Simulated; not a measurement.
# NbBr4O4H2, a composed functional: a self-consistent calculation at fixed positions

Program: an electronic-structure code (development build), plane waves with its own PAW datasets. The cell is a known structure type with other elements put in, at an estimated volume. It was generated, and needn't be a real material.

## Input

Lengths are in Å, energies in eV and positions fractional. Keys for the starting density, mixing and convergence are left out.

```yaml
crystal:
  lattice:
    - [5.996948, 0.0, 0.0]
    - [-2.781222, 5.374697, 0.0]
    - [-1.074163, -1.054238, 6.591111]
  atoms:
    - { symbol: Nb, position: [0.0, 0.0, 0.5] }
    - { symbol: Br, position: [0.17431, 0.39301, 0.35587] }
    - { symbol: Br, position: [0.82569, 0.60699, 0.64413] }
    - { symbol: Br, position: [0.22613, 0.23104, 0.8447] }
    - { symbol: Br, position: [0.77387, 0.76896, 0.1553] }
    - { symbol: O, position: [0.7634, 0.0281, 0.5246] }
    - { symbol: O, position: [0.2366, 0.9719, 0.4754] }
    - { symbol: O, position: [0.2535, 0.7771, 0.0685] }
    - { symbol: O, position: [0.7465, 0.2229, 0.9315] }
    - { symbol: H, position: [0.57143, 0.22727, 0.24637] }
    - { symbol: H, position: [0.42857, 0.77273, 0.75363] }
kpoints:
  mp_grid: { grid: [4, 4, 3], shift: [0.5, 0.5, 0.0] }
magnetization:
  spin_polarized: false
scf:
  occupations: { method: fermi_dirac }
  lower_state_search: "off"
hamiltonian:
  pseudopotentials: { kind: paw }
  xc:
    exchange: { pbe: { weight: 1.0, kappa: 0.534, mu: 0.2746 } }
    correlation: { pbe: { weight: 1.0, beta: 0.079 } }
basis:
  ecutwfc: 420
```

## Result

- Free energy: -18059.6936 eV per cell, -1641.7903 eV per atom (its zero depends on the PAW datasets)
- Energy extrapolated to zero smearing: -18059.4776 eV per cell
- Valence electrons: 67
- k-points at the start of the run: 24
- Spin: not polarised

Electrons near each atom are the smooth valence density's integral over a sphere (radii in Å: Nb 1.40, Br 1.40, O 0.95, H 0.66). The spheres may overlap, only waves up to 11 Å⁻¹ are summed, and the values aren't ionic charges.

| Atom | Electrons |
|---|---|
| Nb 1 | 14.43 |
| Br 2 | 6.01 |
| Br 3 | 6.01 |
| Br 4 | 5.96 |
| Br 5 | 5.96 |
| O 6 | 5.94 |
| O 7 | 5.94 |
| O 8 | 5.10 |
| O 9 | 5.10 |
| H 10 | 0.33 |
| H 11 | 0.33 |

Long-wave Fourier components of the smooth valence density, as its integral over the cell times exp(-iG·r), in electrons:

| h k l | d, Å | Re | Im |
|---|---|---|---|
| 0 0 1 | 6.591 | -12.4 | 0.00 |
| 0 1 0 | 5.307 | 15.9 | 0.00 |
| 1 0 0 | 5.204 | 15.6 | 0.00 |
| 1 -1 0 | 5.138 | 9.60 | 0.00 |
| 1 0 -1 | 4.588 | -8.10 | 0.00 |
| 0 1 -1 | 4.495 | -19.0 | 0.00 |
| 1 -1 -1 | 4.170 | -16.6 | 0.00 |
| 1 -1 1 | 3.943 | -10.1 | 0.00 |
| 0 1 1 | 3.848 | -6.26 | 0.00 |
| 1 0 1 | 3.717 | -15.0 | 0.00 |
| 0 0 2 | 3.296 | 17.1 | 0.00 |
| 1 0 -2 | 3.099 | 0.80 | 0.00 |
| 1 1 0 | 3.057 | 7.06 | 0.00 |
| 1 1 -1 | 3.035 | -3.10 | 0.00 |

This state isn't known to be the ground state.
